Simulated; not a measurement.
# Zn2GaCuSe4, PBE: a self-consistent calculation at fixed positions

Program: an electronic-structure code (development build), plane waves with its own PAW datasets. The cell is disordered. It was generated, and needn't be a real material.

## Input

Lengths are in Å, energies in eV and positions fractional. Keys for the starting density, mixing and convergence are left out.

```yaml
crystal:
  lattice:
    - [5.180274, -1.400854, 0.176517]
    - [0.002024, 5.673631, 0.020836]
    - [-1.67315, -0.28058, 5.84304]
  atoms:
    - { symbol: Zn, position: [0.231781, 0.397008, 0.296676] }
    - { symbol: Zn, position: [0.769584, 0.776544, 0.082158] }
    - { symbol: Ga, position: [0.28557, 0.593317, 0.74054] }
    - { symbol: Cu, position: [0.739105, 0.486078, 0.660343] }
    - { symbol: Se, position: [0.324279, 0.124783, 0.776953] }
    - { symbol: Se, position: [0.681953, 0.297794, 0.203512] }
    - { symbol: Se, position: [0.623103, 0.933132, 0.545799] }
    - { symbol: Se, position: [0.296608, 0.851977, 0.129374] }
kpoints:
  mp_grid: { grid: [4, 4, 3], shift: [0.5, 0.5, 0.0] }
magnetization:
  spin_polarized: false
scf:
  occupations: { method: fermi_dirac }
  lower_state_search: "off"
hamiltonian:
  pseudopotentials: { kind: paw }
  xc: pbe
basis:
  ecutwfc: 420
```

## Result

- Free energy: -38920.2601 eV per cell, -4865.0325 eV per atom (its zero depends on the PAW datasets)
- Energy extrapolated to zero smearing: -38920.1872 eV per cell
- Valence electrons: 120
- k-points at the start of the run: 24
- Spin: not polarised

Electrons near each atom are the smooth valence density's integral over a sphere (radii in Å: Zn 1.40, Ga 1.40, Cu 1.40, Se 1.40). The spheres may overlap, only waves up to 11 Å⁻¹ are summed, and the values aren't ionic charges.

| Atom | Electrons |
|---|---|
| Zn 1 | 10.96 |
| Zn 2 | 10.95 |
| Ga 3 | 11.82 |
| Cu 4 | 18.11 |
| Se 5 | 14.83 |
| Se 6 | 14.84 |
| Se 7 | 14.80 |
| Se 8 | 14.94 |

Long-wave Fourier components of the smooth valence density, as its integral over the cell times exp(-iG·r), in electrons:

| h k l | d, Å | Re | Im |
|---|---|---|---|
| 0 0 1 | 5.899 | -1.26 | 4.97 |
| 0 1 0 | 5.447 | -6.54 | 2.46 |
| 1 0 0 | 5.031 | -26.7 | 2.91 |
| 1 0 -1 | 4.386 | 2.15 | -7.22 |
| 1 -1 0 | 4.344 | -11.9 | -11.1 |
| 0 1 -1 | 4.233 | 9.62 | 12.9 |
| 0 1 1 | 3.805 | 4.94 | 1.81 |
| 1 -1 -1 | 3.724 | -7.78 | -18.9 |
| 1 0 1 | 3.440 | 7.14 | -16.5 |
| 1 -1 1 | 3.308 | 10.4 | -5.08 |
| 1 1 0 | 3.271 | -8.70 | -6.89 |
| 1 1 -1 | 3.174 | -1.46 | 8.27 |
| 0 0 2 | 2.950 | -28.4 | -35.5 |
| 1 0 -2 | 2.864 | -21.5 | 12.2 |

This state isn't known to be the ground state.
